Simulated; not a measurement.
# Ba2P2Cl2, PBE0: a self-consistent calculation at fixed positions

Program: an electronic-structure code (development build), plane waves with its own PAW datasets. The cell is a known structure type with other elements put in, at an estimated volume. It was generated, and needn't be a real material.

## Input

Lengths are in Å, energies in eV and positions fractional. Keys for the starting density, mixing and convergence are left out.

```yaml
crystal:
  lattice:
    - [4.607644, 0.0, 0.0]
    - [0.0, 4.607644, 0.0]
    - [0.0, 0.0, 7.605475]
  atoms:
    - { symbol: Ba, position: [0.25, 0.25, 0.1911] }
    - { symbol: Ba, position: [0.75, 0.75, 0.8089] }
    - { symbol: P, position: [0.25, 0.25, 0.6497] }
    - { symbol: P, position: [0.75, 0.75, 0.3503] }
    - { symbol: Cl, position: [0.75, 0.25, 0.0] }
    - { symbol: Cl, position: [0.25, 0.75, 0.0] }
kpoints:
  mp_grid: { grid: [2, 2, 2], shift: [0, 0, 0] }
magnetization:
  spin_polarized: false
scf:
  occupations: { method: fermi_dirac, width: 0.0257 }
hamiltonian:
  pseudopotentials: { kind: paw }
  xc: pbe0
basis:
  ecutwfc: 420
```

## Result

The hybrid ran on the mesh above. Its free energy and density were then corrected to a 4×4×3 mesh, by adding the change that a PBE run showed between the two meshes.

- Free energy: -15582.1830 eV per cell, -2597.0305 eV per atom (its zero depends on the PAW datasets)
- Valence electrons: 44
- k-points at the start of the run: 6
- Spin: not polarised

Electrons near each atom are the smooth valence density's integral over a sphere (radii in Å: Ba 1.40, P 1.39, Cl 1.28). The spheres may overlap, only waves up to 11 Å⁻¹ are summed, and the values aren't ionic charges.

| Atom | Electrons |
|---|---|
| Ba 1 | 7.50 |
| Ba 2 | 7.50 |
| P 3 | 3.94 |
| P 4 | 3.94 |
| Cl 5 | 6.46 |
| Cl 6 | 6.46 |

Long-wave Fourier components of the smooth valence density, as its integral over the cell times exp(-iG·r), in electrons:

| h k l | d, Å | Re | Im |
|---|---|---|---|
| 0 0 1 | 7.606 | 13.3 | 0.00 |
| 0 1 1 | 3.941 | -5.15 | 0.00 |
| 0 1 -1 | 3.941 | 5.15 | 0.00 |
| 1 0 1 | 3.941 | -5.15 | 0.00 |
| 1 0 -1 | 3.941 | 5.15 | 0.00 |
| 0 0 2 | 3.803 | 0.53 | 0.00 |
| 1 1 0 | 3.258 | -3.99 | 0.00 |
| 1 -1 0 | 3.258 | 3.99 | 0.00 |
| 1 1 1 | 2.995 | 6.51 | 0.00 |
| 1 1 -1 | 2.995 | 6.51 | 0.00 |
| 1 -1 1 | 2.995 | -6.51 | 0.00 |
| 1 -1 -1 | 2.995 | -6.51 | 0.00 |
| 0 1 2 | 2.933 | -7.49 | 0.00 |
| 0 1 -2 | 2.933 | 7.49 | 0.00 |

This state isn't known to be the ground state.
